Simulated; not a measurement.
# Na5SMnO2, PBE: a self-consistent calculation at fixed positions

Program: an electronic-structure code (development build), plane waves with its own PAW datasets. The cell is a known structure type with other elements put in, at an estimated volume. It was generated, and needn't be a real material.

## Input

Lengths are in Å, energies in eV and positions fractional. Keys for the starting density, mixing and convergence are left out.

```yaml
crystal:
  lattice:
    - [4.647637, 0.0, 0.0]
    - [0.0, 4.647637, 0.0]
    - [0.0, 0.0, 8.142993]
  atoms:
    - { symbol: Na, position: [0.0, 0.0, 0.5] }
    - { symbol: S, position: [0.5, 0.5, 0.5] }
    - { symbol: Na, position: [0.0, 0.5, 0.2558] }
    - { symbol: Na, position: [0.5, 0.0, 0.2558] }
    - { symbol: Na, position: [0.0, 0.5, 0.7442] }
    - { symbol: Na, position: [0.5, 0.0, 0.7442] }
    - { symbol: Mn, position: [0.0, 0.0, 0.0] }
    - { symbol: O, position: [0.0, 0.0, 0.2187] }
    - { symbol: O, position: [0.0, 0.0, 0.7813] }
kpoints:
  mp_grid: { grid: [4, 4, 3], shift: [0.5, 0.5, 0.5] }
magnetization:
  spin_polarized: false
scf:
  occupations: { method: fermi_dirac }
  lower_state_search: "off"
hamiltonian:
  pseudopotentials: { kind: paw }
  xc: pbe
basis:
  ecutwfc: 420
```

## Result

- Free energy: -13371.3889 eV per cell, -1485.7099 eV per atom (its zero depends on the PAW datasets)
- Energy extrapolated to zero smearing: -13371.2316 eV per cell
- Valence electrons: 78
- k-points at the start of the run: 6
- Spin: not polarised

Electrons near each atom are the smooth valence density's integral over a sphere (radii in Å: Na 1.40, S 1.32, Mn 1.40, O 0.95). The spheres may overlap, only waves up to 11 Å⁻¹ are summed, and the values aren't ionic charges.

| Atom | Electrons |
|---|---|
| Na 1 | 8.35 |
| S 2 | 5.24 |
| Na 3 | 8.34 |
| Na 4 | 8.34 |
| Na 5 | 8.34 |
| Na 6 | 8.34 |
| Mn 7 | 15.19 |
| O 8 | 5.68 |
| O 9 | 5.68 |

Long-wave Fourier components of the smooth valence density, as its integral over the cell times exp(-iG·r), in electrons:

| h k l | d, Å | Re | Im |
|---|---|---|---|
| 0 0 1 | 8.143 | 1.34 | 0.00 |
| 0 1 0 | 4.648 | 26.7 | 0.00 |
| 1 0 0 | 4.648 | 26.7 | 0.00 |
| 0 0 2 | 4.072 | -15.5 | 0.00 |
| 0 1 1 | 4.037 | 10.7 | 0.00 |
| 0 1 -1 | 4.037 | 10.7 | 0.00 |
| 1 0 1 | 4.037 | 10.7 | 0.00 |
| 1 0 -1 | 4.037 | 10.7 | 0.00 |
| 1 1 0 | 3.286 | 2.79 | 0.00 |
| 1 -1 0 | 3.286 | 2.79 | 0.00 |
| 0 1 2 | 3.062 | 5.88 | 0.00 |
| 0 1 -2 | 3.062 | 5.88 | 0.00 |
| 1 0 2 | 3.062 | 5.88 | 0.00 |
| 1 0 -2 | 3.062 | 5.88 | 0.00 |

This state isn't known to be the ground state.
